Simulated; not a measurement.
# RbZn4As3, a composed functional: a self-consistent calculation at fixed positions

Program: an electronic-structure code (development build), plane waves with its own PAW datasets. The cell is strained, with displaced atoms. It was generated, and needn't be a real material.

## Input

Lengths are in Å, energies in eV and positions fractional. Keys for the starting density, mixing and convergence are left out.

```yaml
crystal:
  lattice:
    - [4.403294, -0.003552, 0.060317]
    - [-0.003552, 4.145157, 0.024191]
    - [0.14973, 0.060051, 10.784781]
  atoms:
    - { symbol: Rb, position: [0.997052, 0.005322, 0.502531] }
    - { symbol: Zn, position: [0.997304, 0.499189, 0.15893] }
    - { symbol: Zn, position: [0.494192, 0.009416, 0.15692] }
    - { symbol: Zn, position: [0.999418, 0.498819, 0.8369] }
    - { symbol: Zn, position: [0.503359, 0.991874, 0.84549] }
    - { symbol: As, position: [0.506058, 0.512634, 0.290396] }
    - { symbol: As, position: [0.496405, 0.499974, 0.715236] }
    - { symbol: As, position: [0.989491, 0.003605, 0.999475] }
kpoints:
  mp_grid: { grid: [3, 3, 1], shift: [0, 0, 0] }
magnetization:
  spin_polarized: false
scf:
  occupations: { method: gaussian, width: 0.1562 }
hamiltonian:
  pseudopotentials: { kind: paw }
  xc:
    exchange: pbe
    correlation: pbe
    exx: [{ coeff: 0.35, omega: 0.656 }, { coeff: 0.073 }]
basis:
  ecutwfc: 420
```

## Result

The hybrid ran on the mesh above. Its free energy and density were then corrected to a 4×4×2 mesh, by adding the change that a PBE run showed between the two meshes.

- Free energy: -31121.2355 eV per cell, -3890.1544 eV per atom (its zero depends on the PAW datasets)
- Valence electrons: 102
- k-points at the start of the run: 5
- Spin: not polarised

Electrons near each atom are the smooth valence density's integral over a sphere (radii in Å: Rb 1.40, Zn 1.40, As 1.40). The spheres may overlap, only waves up to 11 Å⁻¹ are summed, and the values aren't ionic charges.

| Atom | Electrons |
|---|---|
| Rb 1 | 7.47 |
| Zn 2 | 11.10 |
| Zn 3 | 11.14 |
| Zn 4 | 11.12 |
| Zn 5 | 11.16 |
| As 6 | 14.11 |
| As 7 | 14.16 |
| As 8 | 14.13 |

Long-wave Fourier components of the smooth valence density, as its integral over the cell times exp(-iG·r), in electrons:

| h k l | d, Å | Re | Im |
|---|---|---|---|
| 0 0 1 | 10.781 | 24.6 | 0.35 |
| 0 0 2 | 5.391 | -20.7 | 0.58 |
| 1 0 0 | 4.402 | -6.54 | 1.17 |
| 0 1 0 | 4.145 | -6.44 | 0.29 |
| 1 0 1 | 4.115 | 11.7 | 0.90 |
| 1 0 -1 | 4.037 | 11.0 | 0.44 |
| 0 1 1 | 3.884 | 12.3 | -0.63 |
| 0 1 -1 | 3.854 | 12.1 | -0.20 |
| 0 0 3 | 3.594 | -15.5 | -0.72 |
| 1 0 2 | 3.457 | 33.8 | -0.42 |
| 1 0 -2 | 3.364 | 34.4 | 1.71 |
| 0 1 2 | 3.304 | 34.2 | -1.47 |
| 0 1 -2 | 3.268 | 36.5 | -0.63 |
| 1 -1 0 | 3.021 | 0.83 | 1.51 |

This state isn't known to be the ground state.
